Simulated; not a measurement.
# Ce3PbO, PBE: a self-consistent calculation at fixed positions

Program: an electronic-structure code (development build), plane waves with its own PAW datasets. The cell is a known structure type with other elements put in, then strained and with its atoms displaced. It was generated, and needn't be a real material.

## Input

Lengths are in Å, energies in eV and positions fractional. Keys for the starting density, mixing and convergence are left out.

```yaml
crystal:
  lattice:
    - [5.079486, 0.013321, 0.024227]
    - [0.013321, 5.030374, -0.014142]
    - [0.024227, -0.014142, 5.092231]
  atoms:
    - { symbol: Ce, position: [0.489071, 0.986078, 0.996429] }
    - { symbol: Ce, position: [0.010069, 0.516391, 0.992431] }
    - { symbol: Ce, position: [0.996577, 0.990397, 0.501828] }
    - { symbol: Pb, position: [0.490927, 0.491602, 0.503667] }
    - { symbol: O, position: [0.009312, 0.004524, 0.991485] }
kpoints:
  mp_grid: { grid: [4, 4, 4], shift: [0.5, 0.5, 0.0] }
magnetization:
  spin_polarized: false
scf:
  occupations: { method: fermi_dirac }
  lower_state_search: "off"
hamiltonian:
  pseudopotentials: { kind: paw }
  xc: pbe
basis:
  ecutwfc: 420
```

## Result

- Free energy: -32204.8286 eV per cell, -6440.9657 eV per atom (its zero depends on the PAW datasets)
- Energy extrapolated to zero smearing: -32204.5196 eV per cell
- Valence electrons: 56
- k-points at the start of the run: 32
- Spin: not polarised

Electrons near each atom are the smooth valence density's integral over a sphere (radii in Å: Ce 1.40, Pb 1.40, O 0.95). The spheres may overlap, only waves up to 11 Å⁻¹ are summed, and the values aren't ionic charges.

| Atom | Electrons |
|---|---|
| Ce 1 | 9.40 |
| Ce 2 | 9.40 |
| Ce 3 | 9.39 |
| Pb 4 | 12.10 |
| O 5 | 5.63 |

Long-wave Fourier components of the smooth valence density, as its integral over the cell times exp(-iG·r), in electrons:

| h k l | d, Å | Re | Im |
|---|---|---|---|
| 0 0 1 | 5.092 | 2.65 | 1.24 |
| 1 0 0 | 5.079 | 2.66 | -1.89 |
| 0 1 0 | 5.030 | 2.64 | 1.37 |
| 1 0 1 | 3.613 | 7.86 | -0.43 |
| 0 1 -1 | 3.589 | 7.86 | 1.14 |
| 1 1 0 | 3.584 | 7.90 | 1.10 |
| 1 0 -1 | 3.579 | 7.74 | -0.98 |
| 0 1 1 | 3.568 | 7.79 | 1.09 |
| 1 -1 0 | 3.565 | 7.81 | -0.49 |
| 1 -1 1 | 2.935 | -16.1 | 0.06 |
| 1 1 1 | 2.934 | -15.9 | -1.34 |
| 1 1 -1 | 2.927 | -15.8 | -1.63 |
| 1 -1 -1 | 2.906 | -15.8 | -0.23 |
| 0 0 2 | 2.546 | 19.9 | 0.53 |

This state isn't known to be the ground state.
